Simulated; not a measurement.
# Be2Ge2Er, PBE: a self-consistent calculation at fixed positions

Program: an electronic-structure code (development build), plane waves with its own PAW datasets. The cell is a known structure type with other elements put in, then strained and with its atoms displaced. It was generated, and needn't be a real material.

## Input

Lengths are in Å, energies in eV and positions fractional. Keys for the starting density, mixing and convergence are left out.

```yaml
crystal:
  lattice:
    - [-0.021058, 3.828637, -0.00368]
    - [3.756896, -0.021058, -0.005053]
    - [1.874612, 1.908665, -5.000542]
  atoms:
    - { symbol: Be, position: [0.741848, 0.251246, 0.516576] }
    - { symbol: Be, position: [0.224563, 0.733281, 0.495975] }
    - { symbol: Ge, position: [0.341909, 0.358598, 0.257918] }
    - { symbol: Ge, position: [0.604174, 0.602646, 0.759824] }
    - { symbol: Er, position: [0.989897, 0.018731, 0.995576] }
kpoints:
  mp_grid: { grid: [5, 5, 4], shift: [0.0, 0.0, 0.0] }
magnetization:
  spin_polarized: false
scf:
  occupations: { method: fermi_dirac }
  lower_state_search: "off"
hamiltonian:
  pseudopotentials: { kind: paw }
  xc: pbe
basis:
  ecutwfc: 420
```

## Result

- Free energy: -20862.8984 eV per cell, -4172.5797 eV per atom (its zero depends on the PAW datasets)
- Energy extrapolated to zero smearing: -20862.6559 eV per cell
- Valence electrons: 54
- k-points at the start of the run: 51
- Spin: not polarised

Electrons near each atom are the smooth valence density's integral over a sphere (radii in Å: Be 1.31, Ge 1.40, Er 1.40). The spheres may overlap, only waves up to 11 Å⁻¹ are summed, and the values aren't ionic charges.

| Atom | Electrons |
|---|---|
| Be 1 | 2.19 |
| Be 2 | 2.17 |
| Ge 3 | 13.41 |
| Ge 4 | 13.43 |
| Er 5 | 20.17 |

Long-wave Fourier components of the smooth valence density, as its integral over the cell times exp(-iG·r), in electrons:

| h k l | d, Å | Re | Im |
|---|---|---|---|
| 0 0 1 | 4.996 | 16.0 | 0.62 |
| 1 0 1 | 3.577 | 0.26 | -0.33 |
| 1 0 0 | 3.573 | 1.96 | -1.41 |
| 0 1 1 | 3.519 | 1.45 | -2.43 |
| 0 1 0 | 3.513 | 0.69 | -3.75 |
| 1 -1 0 | 2.696 | 30.5 | 3.25 |
| 1 1 1 | 2.667 | 30.0 | 3.76 |
| 1 0 2 | 2.515 | 24.5 | 2.20 |
| 1 0 -1 | 2.510 | 25.2 | 3.29 |
| 0 0 2 | 2.498 | -3.93 | 2.60 |
| 0 1 2 | 2.496 | 24.9 | -0.66 |
| 0 1 -1 | 2.489 | 24.3 | 0.26 |
| 1 -1 -1 | 2.373 | 11.7 | 1.81 |
| 1 -1 1 | 2.372 | 13.5 | 2.52 |

This state isn't known to be the ground state.
